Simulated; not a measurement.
# Mo2Cl12K4, PBE: a self-consistent calculation at fixed positions

Program: an electronic-structure code (development build), plane waves with its own PAW datasets. The cell is disordered. It was generated, and needn't be a real material.

## Input

Lengths are in Å, energies in eV and positions fractional. Keys for the starting density, mixing and convergence are left out.

```yaml
crystal:
  lattice:
    - [7.82646, 1.268187, 1.491974]
    - [-1.05793, 8.886135, 1.071263]
    - [-1.312811, -0.250316, 7.396455]
  atoms:
    - { symbol: Mo, position: [0.152583, 0.350712, 0.593686] }
    - { symbol: Mo, position: [0.760304, 0.542477, 0.224016] }
    - { symbol: Cl, position: [0.056756, 0.685118, 0.357053] }
    - { symbol: Cl, position: [0.386614, 0.206766, 0.867779] }
    - { symbol: Cl, position: [0.55442, 0.695385, 0.745325] }
    - { symbol: Cl, position: [0.199354, 0.976088, 0.897666] }
    - { symbol: Cl, position: [0.48789, 0.33467, 0.156696] }
    - { symbol: Cl, position: [0.009047, 0.600648, 0.867095] }
    - { symbol: Cl, position: [0.082485, 0.833312, 0.641364] }
    - { symbol: Cl, position: [0.462042, 0.478923, 0.449024] }
    - { symbol: Cl, position: [0.332974, 0.503414, 0.859965] }
    - { symbol: Cl, position: [0.911888, 0.957407, 0.361706] }
    - { symbol: Cl, position: [0.73219, 0.221894, 0.374035] }
    - { symbol: Cl, position: [0.257566, 0.709847, 0.07678] }
    - { symbol: K, position: [0.085067, 0.25087, 0.1468] }
    - { symbol: K, position: [0.735323, 0.355338, 0.772095] }
    - { symbol: K, position: [0.42062, 0.013804, 0.513822] }
    - { symbol: K, position: [0.635033, 0.927941, 0.044579] }
kpoints:
  mp_grid: { grid: [3, 2, 3], shift: [0.0, 0.0, 0.0] }
magnetization:
  spin_polarized: false
scf:
  occupations: { method: fermi_dirac }
  lower_state_search: "off"
hamiltonian:
  pseudopotentials: { kind: paw }
  xc: pbe
basis:
  ecutwfc: 420
```

## Result

- Free energy: -29013.0986 eV per cell, -1611.8388 eV per atom (its zero depends on the PAW datasets)
- Energy extrapolated to zero smearing: -29012.6084 eV per cell
- Valence electrons: 148
- k-points at the start of the run: 10
- Spin: not polarised

Electrons near each atom are the smooth valence density's integral over a sphere (radii in Å: Mo 1.40, Cl 1.28, K 1.40). The spheres may overlap, only waves up to 11 Å⁻¹ are summed, and the values aren't ionic charges.

| Atom | Electrons |
|---|---|
| Mo 1 | 12.02 |
| Mo 2 | 11.97 |
| Cl 3 | 6.01 |
| Cl 4 | 6.15 |
| Cl 5 | 6.12 |
| Cl 6 | 6.07 |
| Cl 7 | 6.14 |
| Cl 8 | 6.06 |
| Cl 9 | 6.06 |
| Cl 10 | 6.10 |
| Cl 11 | 6.05 |
| Cl 12 | 6.12 |
| Cl 13 | 6.11 |
| Cl 14 | 6.06 |
| K 15 | 7.81 |
| K 16 | 7.81 |
| K 17 | 7.79 |
| K 18 | 7.78 |

Long-wave Fourier components of the smooth valence density, as its integral over the cell times exp(-iG·r), in electrons:

| h k l | d, Å | Re | Im |
|---|---|---|---|
| 0 1 0 | 8.946 | -18.8 | -6.92 |
| 1 0 0 | 8.052 | -0.43 | -9.77 |
| 0 0 1 | 7.475 | 1.20 | -0.40 |
| 1 1 0 | 6.180 | -1.79 | 3.25 |
| 0 1 1 | 6.056 | -1.41 | 5.65 |
| 1 -1 0 | 5.806 | 0.94 | -11.2 |
| 1 0 1 | 5.480 | 13.3 | -5.13 |
| 1 0 -1 | 5.476 | -26.2 | 4.01 |
| 0 1 -1 | 5.462 | -0.77 | 5.00 |
| 1 1 1 | 4.943 | -1.22 | -8.80 |
| 1 -1 -1 | 4.743 | 1.68 | 1.51 |
| 1 1 -1 | 4.602 | -3.96 | 0.57 |
| 0 2 0 | 4.473 | 2.80 | 10.5 |
| 1 -1 1 | 4.443 | -4.77 | -3.32 |

This state isn't known to be the ground state.
